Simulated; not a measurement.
# V4Si2O8, PBEsol: a self-consistent calculation at fixed positions

Program: an electronic-structure code (development build), plane waves with its own PAW datasets. The cell is a known structure type with other elements put in, at an estimated volume. It was generated, and needn't be a real material.

## Input

Lengths are in Å, energies in eV and positions fractional. Keys for the starting density, mixing and convergence are left out.

```yaml
crystal:
  lattice:
    - [-2.86067197, 0.0, 4.80985534]
    - [2.86067197, 0.0, 4.80985534]
    - [2.86067197, 5.60286626, 0.0]
  atoms:
    - { symbol: V, position: [0.48148, 0.48148, 0.25] }
    - { symbol: V, position: [0.76852, 0.76852, 0.25] }
    - { symbol: V, position: [0.51852, 0.51852, 0.75] }
    - { symbol: V, position: [0.23148, 0.23148, 0.75] }
    - { symbol: Si, position: [0.125, 0.125, 0.25] }
    - { symbol: Si, position: [0.875, 0.875, 0.75] }
    - { symbol: O, position: [0.3222, 0.1386, 0.0968] }
    - { symbol: O, position: [0.1386, 0.3222, 0.4032] }
    - { symbol: O, position: [0.2646, 0.7746, 0.4032] }
    - { symbol: O, position: [0.7746, 0.2646, 0.0968] }
    - { symbol: O, position: [0.6778, 0.8614, 0.9032] }
    - { symbol: O, position: [0.8614, 0.6778, 0.5968] }
    - { symbol: O, position: [0.7354, 0.2254, 0.5968] }
    - { symbol: O, position: [0.2254, 0.7354, 0.9032] }
kpoints:
  mp_grid: { grid: [4, 4, 3], shift: [0.0, 0.0, 0.0] }
magnetization:
  spin_polarized: false
scf:
  occupations: { method: fermi_dirac }
  lower_state_search: "off"
hamiltonian:
  pseudopotentials: { kind: paw }
  xc: pbesol
basis:
  ecutwfc: 420
```

## Result

- Free energy: -17276.4389 eV per cell, -1234.0313 eV per atom (its zero depends on the PAW datasets)
- Energy extrapolated to zero smearing: -17276.1775 eV per cell
- Valence electrons: 108
- k-points at the start of the run: 17
- Spin: not polarised

Electrons near each atom are the smooth valence density's integral over a sphere (radii in Å: V 1.40, Si 1.40, O 0.95). The spheres may overlap, only waves up to 11 Å⁻¹ are summed, and the values aren't ionic charges.

| Atom | Electrons |
|---|---|
| V 1 | 12.34 |
| V 2 | 12.34 |
| V 3 | 12.34 |
| V 4 | 12.34 |
| Si 5 | 7.05 |
| Si 6 | 7.05 |
| O 7 | 5.82 |
| O 8 | 5.82 |
| O 9 | 5.82 |
| O 10 | 5.82 |
| O 11 | 5.82 |
| O 12 | 5.82 |
| O 13 | 5.82 |
| O 14 | 5.82 |

Long-wave Fourier components of the smooth valence density, as its integral over the cell times exp(-iG·r), in electrons:

| h k l | d, Å | Re | Im |
|---|---|---|---|
| 0 1 0 | 4.503 | -12.5 | 0.00 |
| 0 1 1 | 4.503 | 12.5 | 0.00 |
| 1 0 0 | 4.503 | -12.5 | 0.00 |
| 1 0 -1 | 4.503 | -12.5 | 0.00 |
| 1 1 1 | 3.650 | -0.15 | 0.00 |
| 1 1 -1 | 3.650 | 0.15 | 0.00 |
| 0 1 2 | 2.974 | -1.17 | 0.00 |
| 0 1 -1 | 2.974 | 1.17 | 0.00 |
| 1 0 1 | 2.974 | -1.17 | 0.00 |
| 1 0 -2 | 2.974 | -1.17 | 0.00 |
| 0 0 2 | 2.801 | -21.6 | 0.00 |
| 1 2 0 | 2.714 | -25.0 | 0.00 |
| 1 2 1 | 2.714 | -25.0 | 0.00 |
| 2 1 0 | 2.714 | -25.0 | 0.00 |

This state isn't known to be the ground state.
